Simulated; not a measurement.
# HgOs, PBE with spin-orbit coupling: a self-consistent calculation at fixed positions

Program: an electronic-structure code (development build), plane waves with its own PAW datasets. The cell is a known structure type with other elements put in, at an estimated volume. It was generated, and needn't be a real material.

## Input

Lengths are in Å, energies in eV and positions fractional. Keys for the starting density, mixing and convergence are left out.

```yaml
crystal:
  lattice:
    - [2.97282213, 0.0, 0.0]
    - [0.0, 2.97282213, 0.0]
    - [0.0, 0.0, 3.82734546]
  atoms:
    - { symbol: Hg, position: [0.0, 0.0, 0.0] }
    - { symbol: Os, position: [0.5, 0.5, 0.5], spin: 2, spin_axis: [0.0, 0.0, 1.0] }
kpoints:
  mp_grid: { grid: [6, 6, 5], shift: [0.0, 0.0, 0.5] }
magnetization:
  noncollinear: true
  spin_orbit: true
scf:
  occupations: { method: fermi_dirac }
hamiltonian:
  pseudopotentials: { kind: paw_fr }
  xc: pbe
basis:
  ecutwfc: 420
```

## Result

- Free energy: -25265.6038 eV per cell, -12632.8019 eV per atom (its zero depends on the PAW datasets)
- Energy extrapolated to zero smearing: -25265.5554 eV per cell
- Valence electrons: 36
- k-points at the start of the run: 30
- Spin: spinor wavefunctions
- Total spin moment of the cell: about (0.0, 0.0, 0.5) μB

Electrons near each atom are the smooth valence density's integral over a sphere (radii in Å: Hg 1.40, Os 1.40). The spheres may overlap, only waves up to 11 Å⁻¹ are summed, and the values aren't ionic charges. The spin moments are the program's own, under a smooth weight round each atom that overlaps its neighbours', so an atom can show some of a neighbour's spin and they needn't add up to the total.

| Atom | Electrons | Spin moment (x, y, z), μB |
|---|---|---|
| Hg 1 | 18.87 | 0.00, 0.00, 0.03 |
| Os 2 | 14.66 | 0.00, 0.00, 0.34 |

Long-wave Fourier components of the smooth valence density, as its integral over the cell times exp(-iG·r), in electrons:

| h k l | d, Å | Re | Im |
|---|---|---|---|
| 0 0 1 | 3.827 | 3.59 | 0.00 |
| 0 1 0 | 2.973 | 3.39 | 0.00 |
| 1 0 0 | 2.973 | 3.39 | 0.00 |
| 0 1 1 | 2.348 | 16.3 | 0.00 |
| 0 1 -1 | 2.348 | 16.3 | 0.00 |
| 1 0 1 | 2.348 | 16.3 | 0.00 |
| 1 0 -1 | 2.348 | 16.3 | 0.00 |
| 1 1 0 | 2.102 | 13.9 | 0.00 |
| 1 -1 0 | 2.102 | 13.9 | 0.00 |
| 0 0 2 | 1.914 | 11.9 | 0.00 |
| 1 1 1 | 1.843 | 2.37 | 0.00 |
| 1 1 -1 | 1.843 | 2.37 | 0.00 |
| 1 -1 1 | 1.843 | 2.37 | 0.00 |
| 1 -1 -1 | 1.843 | 2.37 | 0.00 |

This state isn't known to be the ground state.
